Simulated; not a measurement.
# F2Si4N4, a composed functional: a self-consistent calculation at fixed positions

Program: an electronic-structure code (development build), plane waves with its own PAW datasets. The cell is a known structure type with other elements put in, then strained and with its atoms displaced. It was generated, and needn't be a real material.

## Input

Lengths are in Å, energies in eV and positions fractional. Keys for the starting density, mixing and convergence are left out.

```yaml
crystal:
  lattice:
    - [4.520427, 2.810957, 0.038117]
    - [4.531693, -2.829239, -0.019345]
    - [-0.010236, -0.050843, -4.838417]
  atoms:
    - { symbol: F, position: [0.220308, 0.786806, 0.77446] }
    - { symbol: F, position: [0.787029, 0.215045, 0.269029] }
    - { symbol: Si, position: [0.334362, 0.030432, 0.694728] }
    - { symbol: Si, position: [0.685642, 0.954727, 0.205556] }
    - { symbol: Si, position: [0.979271, 0.669886, 0.698776] }
    - { symbol: Si, position: [0.026944, 0.336063, 0.208947] }
    - { symbol: "N", position: [0.335942, 0.094841, 0.370317] }
    - { symbol: "N", position: [0.666742, 0.91348, 0.856488] }
    - { symbol: "N", position: [0.905416, 0.660369, 0.364093] }
    - { symbol: "N", position: [0.077634, 0.333005, 0.8548] }
kpoints:
  mp_grid: { grid: [4, 4, 4], shift: [0.5, 0.5, 0.0] }
magnetization:
  spin_polarized: false
scf:
  occupations: { method: fermi_dirac }
  lower_state_search: "off"
hamiltonian:
  pseudopotentials: { kind: paw }
  xc: { exchange: rpbe, correlation: pbe }
basis:
  ecutwfc: 420
```

## Result

- Free energy: -5719.8810 eV per cell, -571.9881 eV per atom (its zero depends on the PAW datasets)
- Energy extrapolated to zero smearing: -5719.8171 eV per cell
- Valence electrons: 50
- k-points at the start of the run: 32
- Spin: not polarised

Electrons near each atom are the smooth valence density's integral over a sphere (radii in Å: F 0.96, Si 1.40, N 1.02). The spheres may overlap, only waves up to 11 Å⁻¹ are summed, and the values aren't ionic charges.

| Atom | Electrons |
|---|---|
| F 1 | 6.88 |
| F 2 | 6.87 |
| Si 3 | 5.95 |
| Si 4 | 5.64 |
| Si 5 | 5.73 |
| Si 6 | 5.72 |
| N 7 | 5.35 |
| N 8 | 5.29 |
| N 9 | 5.44 |
| N 10 | 5.25 |

Long-wave Fourier components of the smooth valence density, as its integral over the cell times exp(-iG·r), in electrons:

| h k l | d, Å | Re | Im |
|---|---|---|---|
| 0 0 1 | 4.838 | -0.58 | 0.33 |
| 0 1 0 | 4.795 | 7.75 | -0.09 |
| 1 0 0 | 4.778 | 8.05 | 0.44 |
| 1 1 0 | 4.526 | -8.25 | -0.50 |
| 1 0 -1 | 3.433 | -10.7 | 1.10 |
| 0 1 1 | 3.432 | -10.5 | 0.01 |
| 0 1 -1 | 3.380 | 10.4 | -0.76 |
| 1 0 1 | 3.366 | 10.9 | 0.70 |
| 1 1 -1 | 3.312 | 0.66 | -0.05 |
| 1 1 1 | 3.298 | 1.14 | 0.00 |
| 1 -1 0 | 2.820 | -10.1 | 0.18 |
| 1 2 0 | 2.665 | -5.10 | 0.29 |
| 2 1 0 | 2.656 | -5.39 | -0.79 |
| 1 -1 -1 | 2.458 | 3.03 | 8.01 |

This state isn't known to be the ground state.
